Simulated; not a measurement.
# CH4, r2SCAN: a self-consistent calculation at fixed positions

Program: an electronic-structure code (development build), plane waves with its own PAW datasets. The system is an isolated atom, molecule or cluster in a periodic box.

## Input

Lengths are in Å, energies in eV and positions fractional. Keys for the starting density, mixing and convergence are left out.

```yaml
crystal:
  lattice:
    - [9.549022, 0.0, 0.0]
    - [0.0, 9.661958, 0.0]
    - [0.0, 0.0, 9.640934]
  atoms:
    - { symbol: C, position: [0.497244736, 0.504539382, 0.514795807] }
    - { symbol: H, position: [0.446596375, 0.41733554, 0.561548756] }
    - { symbol: H, position: [0.541915335, 0.474801162, 0.418245624] }
    - { symbol: H, position: [0.422271364, 0.58266446, 0.49445503] }
    - { symbol: H, position: [0.577728636, 0.543569905, 0.581754376] }
kpoints:
  mp_grid: { grid: [1, 1, 1], shift: [0.0, 0.0, 0.0] }
magnetization:
  spin_polarized: true
scf:
  occupations: { method: fermi_dirac, width: 0.018 }
hamiltonian:
  pseudopotentials: { kind: paw }
  xc: r2scan
total_charge: -1
basis:
  ecutwfc: 500
```

## Result

- Free energy: -318.1532 eV per cell, -63.6306 eV per atom (its zero depends on the PAW datasets)
- Energy extrapolated to zero smearing: -318.1500 eV per cell
- Valence electrons: 9
- k-points at the start of the run: 1
- Spin: collinear, with every site's spin moment under 0.01 μB

Electrons near each atom are the smooth valence density's integral over a sphere (radii in Å: C 1.06, H 0.66). The spheres may overlap, only waves up to 11 Å⁻¹ are summed, and the values aren't ionic charges.

| Atom | Electrons |
|---|---|
| C 1 | 4.72 |
| H 2 | 0.90 |
| H 3 | 0.91 |
| H 4 | 0.92 |
| H 5 | 0.90 |

Long-wave Fourier components of the smooth valence density, as its integral over the cell times exp(-iG·r), in electrons:

| h k l | d, Å | Re | Im |
|---|---|---|---|
| 0 1 0 | 9.662 | -7.31 | 0.22 |
| 0 0 1 | 9.641 | -7.27 | 0.68 |
| 1 0 0 | 9.549 | -7.29 | -0.13 |
| 0 1 1 | 6.825 | 6.68 | -0.82 |
| 0 1 -1 | 6.825 | 6.71 | 0.38 |
| 1 1 0 | 6.792 | 6.71 | -0.10 |
| 1 -1 0 | 6.792 | 6.73 | 0.21 |
| 1 0 1 | 6.784 | 6.70 | -0.42 |
| 1 0 -1 | 6.784 | 6.67 | 0.78 |
| 1 1 1 | 5.552 | -6.16 | 0.47 |
| 1 1 -1 | 5.552 | -6.18 | -0.35 |
| 1 -1 1 | 5.552 | -6.17 | 0.37 |
| 1 -1 -1 | 5.552 | -6.14 | -0.92 |
| 0 2 0 | 4.831 | 5.69 | -0.36 |

This state isn't known to be the ground state.
